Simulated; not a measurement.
# Ga2As2Sn, PBE: a self-consistent calculation at fixed positions

Program: an electronic-structure code (development build), plane waves with its own PAW datasets. The cell is a crystal's, with a point defect. It was generated, and needn't be a real material.

## Input

Lengths are in Å, energies in eV and positions fractional. Keys for the starting density, mixing and convergence are left out.

```yaml
crystal:
  lattice:
    - [-6.54232, 3.278198, 3.329683]
    - [3.158399, -0.093838, 3.198]
    - [3.109777, 3.000649, -0.045216]
  atoms:
    - { symbol: Ga, position: [0.029303, 0.016273, 0.020155] }
    - { symbol: Ga, position: [0.498007, 0.474582, 0.524697] }
    - { symbol: As, position: [0.143279, 0.394421, 0.365814] }
    - { symbol: As, position: [0.646673, 0.895724, 0.870406] }
    - { symbol: Sn, position: [0.354415, 0.498668, 0.000311] }
kpoints:
  mp_grid: { grid: [3, 5, 5], shift: [0.0, 0.5, 0.5] }
magnetization:
  spin_polarized: false
scf:
  occupations: { method: gaussian, width: 0.0148 }
  lower_state_search: "off"
hamiltonian:
  pseudopotentials: { kind: paw }
  xc: pbe
basis:
  ecutwfc: 420
```

## Result

- Free energy: -23298.9209 eV per cell, -4659.7842 eV per atom (its zero depends on the PAW datasets)
- Energy extrapolated to zero smearing: -23298.9208 eV per cell
- Valence electrons: 70
- k-points at the start of the run: 38
- Spin: not polarised

Electrons near each atom are the smooth valence density's integral over a sphere (radii in Å: Ga 1.40, As 1.40, Sn 1.40). The spheres may overlap, only waves up to 11 Å⁻¹ are summed, and the values aren't ionic charges.

| Atom | Electrons |
|---|---|
| Ga 1 | 11.82 |
| Ga 2 | 12.32 |
| As 3 | 14.12 |
| As 4 | 13.90 |
| Sn 5 | 12.71 |

Long-wave Fourier components of the smooth valence density, as its integral over the cell times exp(-iG·r), in electrons:

| h k l | d, Å | Re | Im |
|---|---|---|---|
| 1 0 0 | 7.547 | -7.68 | -12.1 |
| 0 1 0 | 3.881 | -9.70 | -2.85 |
| 2 0 0 | 3.774 | 11.4 | -16.2 |
| 1 -1 -1 | 3.759 | 5.78 | 8.10 |
| 1 -1 0 | 3.709 | 25.8 | 27.8 |
| 0 0 1 | 3.705 | 9.79 | -0.01 |
| 1 0 -1 | 3.627 | 17.7 | 15.7 |
| 0 1 1 | 3.561 | 11.9 | 19.9 |
| 1 1 0 | 3.241 | 3.12 | 11.1 |
| 2 -1 -1 | 3.197 | 0.16 | -5.93 |
| 1 0 1 | 3.090 | -7.61 | -8.99 |
| 2 -1 0 | 2.960 | 1.55 | -8.70 |
| 2 0 -1 | 2.958 | -2.25 | 4.07 |
| 1 1 1 | 2.863 | 3.70 | 2.94 |

This state isn't known to be the ground state.
